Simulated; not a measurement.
# OSnBa3, r2SCAN: a self-consistent calculation at fixed positions

Program: an electronic-structure code (development build), plane waves with its own PAW datasets. The cell is strained, with displaced atoms. It was generated, and needn't be a real material.

## Input

Lengths are in Å, energies in eV and positions fractional. Keys for the starting density, mixing and convergence are left out.

```yaml
crystal:
  lattice:
    - [5.446521, 0.032057, -0.008918]
    - [0.032057, 5.474397, 0.016612]
    - [-0.008918, 0.016612, 5.488654]
  atoms:
    - { symbol: O, position: [0.539127, 0.451734, 0.457163] }
    - { symbol: Sn, position: [0.990768, 0.022223, 0.026135] }
    - { symbol: Ba, position: [0.990551, 0.507451, 0.491936] }
    - { symbol: Ba, position: [0.45763, 0.006622, 0.479821] }
    - { symbol: Ba, position: [0.50167, 0.582826, 0.00455] }
kpoints:
  mp_grid: { grid: [4, 4, 4], shift: [0.5, 0.0, 0.0] }
magnetization:
  spin_polarized: false
scf:
  occupations: { method: fermi_dirac, width: 0.0956 }
  lower_state_search: "off"
hamiltonian:
  pseudopotentials: { kind: paw }
  xc: r2scan
basis:
  ecutwfc: 500
```

## Result

- Free energy: -24505.5853 eV per cell, -4901.1171 eV per atom (its zero depends on the PAW datasets)
- Energy extrapolated to zero smearing: -24505.5796 eV per cell
- Valence electrons: 50
- k-points at the start of the run: 32
- Spin: not polarised

Electrons near each atom are the smooth valence density's integral over a sphere (radii in Å: O 0.95, Sn 1.40, Ba 1.40). The spheres may overlap, only waves up to 11 Å⁻¹ are summed, and the values aren't ionic charges.

| Atom | Electrons |
|---|---|
| O 1 | 5.64 |
| Sn 2 | 12.25 |
| Ba 3 | 7.40 |
| Ba 4 | 7.41 |
| Ba 5 | 7.39 |

Long-wave Fourier components of the smooth valence density, as the integral over the cell of the density times exp(-iG·r), in electrons:

| h k l | d, Å | Re | Im |
|---|---|---|---|
| 0 0 1 | 5.489 | -0.50 | -4.90 |
| 0 1 0 | 5.474 | 0.46 | 0.05 |
| 1 0 0 | 5.446 | -0.22 | 0.78 |
| 0 1 1 | 3.888 | 9.71 | 2.08 |
| 1 1 0 | 3.884 | 9.63 | -4.16 |
| 1 0 -1 | 3.872 | 9.28 | 0.12 |
| 0 1 -1 | 3.864 | 10.9 | 3.11 |
| 1 0 1 | 3.860 | 9.80 | 0.59 |
| 1 -1 0 | 3.838 | 8.85 | -0.46 |
| 1 1 1 | 3.173 | 14.1 | -4.07 |
| 1 1 -1 | 3.167 | 14.5 | 0.16 |
| 1 -1 -1 | 3.155 | 15.2 | 9.26 |
| 1 -1 1 | 3.136 | 14.1 | 5.36 |
| 0 0 2 | 2.744 | 19.2 | 0.68 |

This state isn't known to be the ground state.
